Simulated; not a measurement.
# Sn2Cs4Au7, PBE: a self-consistent calculation at fixed positions

Program: an electronic-structure code (development build), plane waves with its own PAW datasets. The cell is a slab in vacuum. It was generated, and needn't be a real material.

## Input

Lengths are in Å, energies in eV and positions fractional. Keys for the starting density, mixing and convergence are left out.

```yaml
crystal:
  lattice:
    - [6.795586, 0.0, 0.0]
    - [0.100568, 12.382919, 0.0]
    - [0.0, 0.0, 15.009676]
  atoms:
    - { symbol: Sn, position: [0.814162, 0.333778, 0.048459] }
    - { symbol: Sn, position: [0.748748, 0.492142, 0.182909] }
    - { symbol: Cs, position: [0.219739, 0.26198, 0.183741] }
    - { symbol: Cs, position: [0.351278, 0.534911, 0.025625] }
    - { symbol: Au, position: [0.781044, 0.891197, 0.111008] }
    - { symbol: Au, position: [0.476248, 0.517372, 0.279074] }
    - { symbol: Au, position: [0.08757, 0.553648, 0.265442] }
    - { symbol: Au, position: [0.834439, 0.661752, 0.086257] }
    - { symbol: Au, position: [0.619193, 0.053335, 0.241365] }
    - { symbol: Au, position: [0.779507, 0.116633, 0.116] }
    - { symbol: Au, position: [0.028535, 0.982238, 0.238373] }
    - { symbol: Cs, position: [0.314304, 0.030042, 0.025751] }
    - { symbol: Cs, position: [0.285695, 0.790181, 0.171687] }
kpoints:
  mp_grid: { grid: [3, 2, 1], shift: [0.0, 0.0, 0.0] }
magnetization:
  spin_polarized: false
scf:
  occupations: { method: fermi_dirac }
  lower_state_search: "off"
hamiltonian:
  pseudopotentials: { kind: paw }
  xc: pbe
basis:
  ecutwfc: 420
```

## Result

- Free energy: -126774.2528 eV per cell, -9751.8656 eV per atom (its zero depends on the PAW datasets)
- Energy extrapolated to zero smearing: -126774.1646 eV per cell
- Valence electrons: 197
- k-points at the start of the run: 4
- Spin: not polarised

Electrons near each atom are the smooth valence density's integral over a sphere (radii in Å: Sn 1.40, Cs 1.40, Au 1.40). The spheres may overlap, only waves up to 11 Å⁻¹ are summed, and the values aren't ionic charges.

| Atom | Electrons |
|---|---|
| Sn 1 | 12.15 |
| Sn 2 | 12.48 |
| Cs 3 | 6.69 |
| Cs 4 | 6.68 |
| Au 5 | 17.75 |
| Au 6 | 17.91 |
| Au 7 | 17.78 |
| Au 8 | 17.77 |
| Au 9 | 17.91 |
| Au 10 | 17.98 |
| Au 11 | 17.75 |
| Cs 12 | 6.68 |
| Cs 13 | 6.70 |

Long-wave Fourier components of the smooth valence density, as its integral over the cell times exp(-iG·r), in electrons:

| h k l | d, Å | Re | Im |
|---|---|---|---|
| 0 0 1 | 15.010 | 84.0 | -143 |
| 0 1 0 | 12.383 | -0.38 | 6.77 |
| 0 1 1 | 9.552 | 15.6 | 0.58 |
| 0 1 -1 | 9.552 | 2.02 | 2.00 |
| 0 0 2 | 7.505 | -48.2 | -77.9 |
| 1 0 0 | 6.795 | 15.1 | 44.4 |
| 0 1 2 | 6.418 | 4.92 | -22.8 |
| 0 1 -2 | 6.418 | -3.22 | 16.1 |
| 0 2 0 | 6.191 | 62.9 | -25.6 |
| 1 0 1 | 6.191 | 39.4 | 27.4 |
| 1 0 -1 | 6.191 | -14.8 | 49.0 |
| 1 1 0 | 5.978 | 12.0 | 25.5 |
| 1 -1 0 | 5.937 | 1.18 | 7.55 |
| 0 2 1 | 5.724 | -21.1 | -61.5 |

This state isn't known to be the ground state.
